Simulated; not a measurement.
# Ag2Be4, a composed functional: a self-consistent calculation at fixed positions

Program: an electronic-structure code (development build), plane waves with its own PAW datasets. The cell is strained, with displaced atoms. It was generated, and needn't be a real material.

## Input

Lengths are in Å, energies in eV and positions fractional. Keys for the starting density, mixing and convergence are left out.

```yaml
crystal:
  lattice:
    - [-0.029114, 3.089531, 3.14178]
    - [3.07435, 0.002457, 3.110208]
    - [3.073461, 3.057071, 0.003346]
  atoms:
    - { symbol: Ag, position: [0.969388, 0.028059, 0.991136] }
    - { symbol: Ag, position: [0.236399, 0.265351, 0.234505] }
    - { symbol: Be, position: [0.610227, 0.637541, 0.608753] }
    - { symbol: Be, position: [0.149974, 0.632708, 0.580396] }
    - { symbol: Be, position: [0.644917, 0.597542, 0.09432] }
    - { symbol: Be, position: [0.614492, 0.122726, 0.624486] }
kpoints:
  mp_grid: { grid: [3, 3, 3], shift: [0, 0, 0] }
magnetization:
  spin_polarized: false
scf:
  occupations: { method: fermi_dirac }
hamiltonian:
  pseudopotentials: { kind: paw }
  xc: { preset: r2scan0, exx: 0.064 }
basis:
  ecutwfc: 500
```

## Result

The hybrid ran on the mesh above. Its free energy and density were then corrected to a 5×5×5 mesh, by adding the change that an r2SCAN run showed between the two meshes.

- Free energy: -15580.2864 eV per cell, -2596.7144 eV per atom (its zero depends on the PAW datasets)
- Valence electrons: 46
- k-points at the start of the run: 14
- Spin: not polarised

Electrons near each atom are the smooth valence density's integral over a sphere (radii in Å: Ag 1.40, Be 1.31). The spheres may overlap, only waves up to 11 Å⁻¹ are summed, and the values aren't ionic charges.

| Atom | Electrons |
|---|---|
| Ag 1 | 18.54 |
| Ag 2 | 18.54 |
| Be 3 | 2.36 |
| Be 4 | 2.34 |
| Be 5 | 2.41 |
| Be 6 | 2.36 |

Long-wave Fourier components of the smooth valence density, as its integral over the cell times exp(-iG·r), in electrons:

| h k l | d, Å | Re | Im |
|---|---|---|---|
| 1 0 0 | 3.609 | 13.7 | -10.2 |
| 1 1 1 | 3.564 | 11.7 | 13.6 |
| 0 1 0 | 3.561 | 11.2 | -15.2 |
| 0 0 1 | 3.559 | 14.0 | -12.1 |
| 1 1 0 | 3.124 | 0.14 | 0.33 |
| 0 1 1 | 3.088 | -0.18 | -1.59 |
| 1 0 1 | 3.072 | -0.12 | 0.82 |
| 1 0 -1 | 2.206 | 18.9 | 1.31 |
| 2 1 1 | 2.203 | 18.4 | 4.12 |
| 1 -1 0 | 2.188 | 18.0 | 5.07 |
| 1 2 1 | 2.187 | 18.6 | -1.02 |
| 0 1 -1 | 2.178 | 18.2 | -3.99 |
| 1 1 2 | 2.167 | 18.3 | 2.84 |
| 2 1 0 | 1.891 | 6.89 | 9.19 |

This state isn't known to be the ground state.
